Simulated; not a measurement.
# Pt2Pb2, r2SCAN: a self-consistent calculation at fixed positions

Program: an electronic-structure code (development build), plane waves with its own PAW datasets. The cell matches entry 1522617 of the Crystallography Open Database, at 0.984 times its volume per atom.

## Input

Lengths are in Å, energies in eV and positions fractional. Keys for the starting density, mixing and convergence are left out.

```yaml
crystal:
  lattice:
    - [4.226627, 0.0, 0.0]
    - [-2.113314, 3.660369, 0.0]
    - [0.0, 0.0, 5.425995]
  atoms:
    - { symbol: Pt, position: [0.3333, 0.6667, 0.25] }
    - { symbol: Pt, position: [0.6666, 0.3333, 0.75] }
    - { symbol: Pb, position: [0.0, 0.0, 0.0] }
    - { symbol: Pb, position: [0.0, 0.0, 0.5] }
kpoints:
  mp_grid: { grid: [5, 5, 4], shift: [0.0, 0.0, 0.0] }
magnetization:
  spin_polarized: false
scf:
  occupations: { method: fermi_dirac, width: 0.1018 }
  lower_state_search: "off"
hamiltonian:
  pseudopotentials: { kind: paw }
  xc: r2scan
basis:
  ecutwfc: 500
```

## Result

- Free energy: -48913.5773 eV per cell, -12228.3943 eV per atom (its zero depends on the PAW datasets)
- Energy extrapolated to zero smearing: -48913.5525 eV per cell
- Valence electrons: 64
- k-points at the start of the run: 27
- Spin: not polarised

Electrons near each atom are the smooth valence density's integral over a sphere (radii in Å: Pt 1.40, Pb 1.40). The spheres may overlap, only waves up to 11 Å⁻¹ are summed, and the values aren't ionic charges.

| Atom | Electrons |
|---|---|
| Pt 1 | 17.07 |
| Pt 2 | 17.07 |
| Pb 3 | 12.32 |
| Pb 4 | 12.32 |

Long-wave Fourier components of the smooth valence density, as its integral over the cell times exp(-iG·r), in electrons:

| h k l | d, Å | Re | Im |
|---|---|---|---|
| 0 1 0 | 3.660 | 5.07 | 0.00 |
| 1 0 0 | 3.660 | 5.06 | 0.00 |
| 1 -1 0 | 3.660 | 5.06 | 0.00 |
| 0 1 1 | 3.034 | 19.1 | 0.00 |
| 0 1 -1 | 3.034 | -19.1 | 0.00 |
| 1 0 1 | 3.034 | -19.1 | -0.01 |
| 1 0 -1 | 3.034 | 19.1 | 0.01 |
| 1 -1 1 | 3.034 | 19.1 | 0.01 |
| 1 -1 -1 | 3.034 | -19.1 | -0.01 |
| 0 0 2 | 2.713 | -6.33 | 0.00 |
| 0 1 2 | 2.180 | 17.2 | 0.00 |
| 0 1 -2 | 2.180 | 17.2 | 0.00 |
| 1 0 2 | 2.180 | 17.2 | 0.00 |
| 1 0 -2 | 2.180 | 17.2 | 0.00 |

This state isn't known to be the ground state.
